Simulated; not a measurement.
# Sn4Rh8Ce2, a composed functional: a self-consistent calculation at fixed positions

Program: an electronic-structure code (development build), plane waves with its own PAW datasets. The cell is a known structure type with other elements put in, then strained and with its atoms displaced. It was generated, and needn't be a real material.

## Input

Lengths are in Å, energies in eV and positions fractional. Keys for the starting density, mixing and convergence are left out.

```yaml
crystal:
  lattice:
    - [-4.074328, 3.888221, 4.226732]
    - [3.947369, -3.787192, 4.002104]
    - [4.009763, 3.722626, -4.127192]
  atoms:
    - { symbol: Sn, position: [0.602316, 0.604944, 0.711793] }
    - { symbol: Sn, position: [0.398551, 0.09788, 0.996106] }
    - { symbol: Sn, position: [0.892134, 0.893212, 0.289924] }
    - { symbol: Sn, position: [0.108453, 0.393801, 0.998338] }
    - { symbol: Rh, position: [0.225398, 0.203419, 0.269125] }
    - { symbol: Rh, position: [0.790305, 0.070325, 0.023465] }
    - { symbol: Rh, position: [0.931587, 0.964756, 0.727743] }
    - { symbol: Rh, position: [0.034828, 0.766494, 0.966741] }
    - { symbol: Rh, position: [0.731959, 0.454157, 0.018801] }
    - { symbol: Rh, position: [0.295148, 0.269208, 0.725657] }
    - { symbol: Rh, position: [0.425294, 0.707148, 0.96422] }
    - { symbol: Rh, position: [0.545304, 0.561283, 0.278532] }
    - { symbol: Ce, position: [0.499589, 0.9987, 0.493539] }
    - { symbol: Ce, position: [0.004885, 0.50543, 0.496913] }
kpoints:
  mp_grid: { grid: [3, 3, 4], shift: [0.5, 0.0, 0.5] }
magnetization:
  spin_polarized: false
scf:
  occupations: { method: fermi_dirac }
  lower_state_search: "off"
hamiltonian:
  pseudopotentials: { kind: paw }
  xc:
    exchange: { pbe: { weight: 1.0, kappa: 0.826, mu: 0.1252 } }
    correlation: pbesol
basis:
  ecutwfc: 420
```

## Result

- Free energy: -87507.0974 eV per cell, -6250.5070 eV per atom (its zero depends on the PAW datasets)
- Energy extrapolated to zero smearing: -87506.8015 eV per cell
- Valence electrons: 216
- k-points at the start of the run: 18
- Spin: not polarised

Electrons near each atom are the smooth valence density's integral over a sphere (radii in Å: Sn 1.40, Rh 1.40, Ce 1.40). The spheres may overlap, only waves up to 11 Å⁻¹ are summed, and the values aren't ionic charges.

| Atom | Electrons |
|---|---|
| Sn 1 | 12.70 |
| Sn 2 | 12.65 |
| Sn 3 | 12.64 |
| Sn 4 | 12.69 |
| Rh 5 | 16.59 |
| Rh 6 | 16.62 |
| Rh 7 | 16.63 |
| Rh 8 | 16.61 |
| Rh 9 | 16.60 |
| Rh 10 | 16.61 |
| Rh 11 | 16.60 |
| Rh 12 | 16.54 |
| Ce 13 | 9.36 |
| Ce 14 | 9.38 |

Long-wave Fourier components of the smooth valence density, as its integral over the cell times exp(-iG·r), in electrons:

| h k l | d, Å | Re | Im |
|---|---|---|---|
| 1 0 -1 | 5.807 | -0.12 | 1.13 |
| 1 0 0 | 5.656 | 0.09 | 0.34 |
| 0 1 0 | 5.631 | 0.27 | -0.77 |
| 1 -1 0 | 5.542 | 47.8 | 0.47 |
| 0 1 -1 | 5.517 | 1.89 | -0.53 |
| 0 0 1 | 5.454 | 49.2 | 2.38 |
| 1 1 -1 | 4.112 | 26.5 | -1.20 |
| 1 -1 -1 | 3.977 | -12.3 | 0.01 |
| 1 -1 1 | 3.804 | -14.0 | -0.37 |
| 2 0 -1 | 3.367 | -3.36 | 0.60 |
| 2 -1 -1 | 3.305 | 7.52 | -7.08 |
| 1 1 -2 | 3.289 | -5.64 | -0.43 |
| 1 1 0 | 3.278 | -3.45 | 0.33 |
| 0 2 -1 | 3.241 | -5.57 | 1.63 |

This state isn't known to be the ground state.
